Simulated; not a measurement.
# Si2LaCu2, PBE: a self-consistent calculation at fixed positions

Program: an electronic-structure code (development build), plane waves with its own PAW datasets. The cell is a known structure type with other elements put in, at an estimated volume. It was generated, and needn't be a real material.

## Input

Lengths are in Å, energies in eV and positions fractional. Keys for the starting density, mixing and convergence are left out.

```yaml
crystal:
  lattice:
    - [0.0, 4.149608, 0.0]
    - [4.149608, 0.0, 0.0]
    - [2.074804, 2.074804, -5.135654]
  atoms:
    - { symbol: Si, position: [0.384, 0.384, 0.232] }
    - { symbol: Si, position: [0.616, 0.616, 0.768] }
    - { symbol: La, position: [0.0, 0.0, 0.0] }
    - { symbol: Cu, position: [0.75, 0.25, 0.5] }
    - { symbol: Cu, position: [0.25, 0.75, 0.5] }
kpoints:
  mp_grid: { grid: [5, 5, 4], shift: [0.0, 0.0, 0.5] }
magnetization:
  spin_polarized: false
scf:
  occupations: { method: fermi_dirac }
  lower_state_search: "off"
hamiltonian:
  pseudopotentials: { kind: paw }
  xc: pbe
basis:
  ecutwfc: 420
```

## Result

- Free energy: -20774.9774 eV per cell, -4154.9955 eV per atom (its zero depends on the PAW datasets)
- Energy extrapolated to zero smearing: -20774.9612 eV per cell
- Valence electrons: 57
- k-points at the start of the run: 30
- Spin: not polarised

Electrons near each atom are the smooth valence density's integral over a sphere (radii in Å: Si 1.40, La 1.40, Cu 1.40). The spheres may overlap, only waves up to 11 Å⁻¹ are summed, and the values aren't ionic charges.

| Atom | Electrons |
|---|---|
| Si 1 | 3.55 |
| Si 2 | 3.55 |
| La 3 | 8.19 |
| Cu 4 | 18.70 |
| Cu 5 | 18.70 |

Long-wave Fourier components of the smooth valence density, as its integral over the cell times exp(-iG·r), in electrons:

| h k l | d, Å | Re | Im |
|---|---|---|---|
| 0 0 1 | 5.136 | -26.3 | 0.00 |
| 0 1 0 | 3.848 | 2.91 | 0.00 |
| 0 1 1 | 3.848 | 2.92 | 0.00 |
| 1 0 0 | 3.848 | 2.91 | 0.00 |
| 1 0 1 | 3.848 | 2.92 | 0.00 |
| 1 1 1 | 2.934 | -23.1 | 0.00 |
| 1 -1 0 | 2.934 | -23.0 | 0.00 |
| 0 1 2 | 2.641 | 3.89 | 0.00 |
| 0 1 -1 | 2.641 | 3.89 | 0.00 |
| 1 0 2 | 2.641 | 3.89 | 0.00 |
| 1 0 -1 | 2.641 | 3.89 | 0.00 |
| 0 0 2 | 2.568 | 28.5 | 0.00 |
| 1 1 0 | 2.548 | 29.8 | 0.00 |
| 1 1 2 | 2.548 | 29.7 | 0.00 |

This state isn't known to be the ground state.
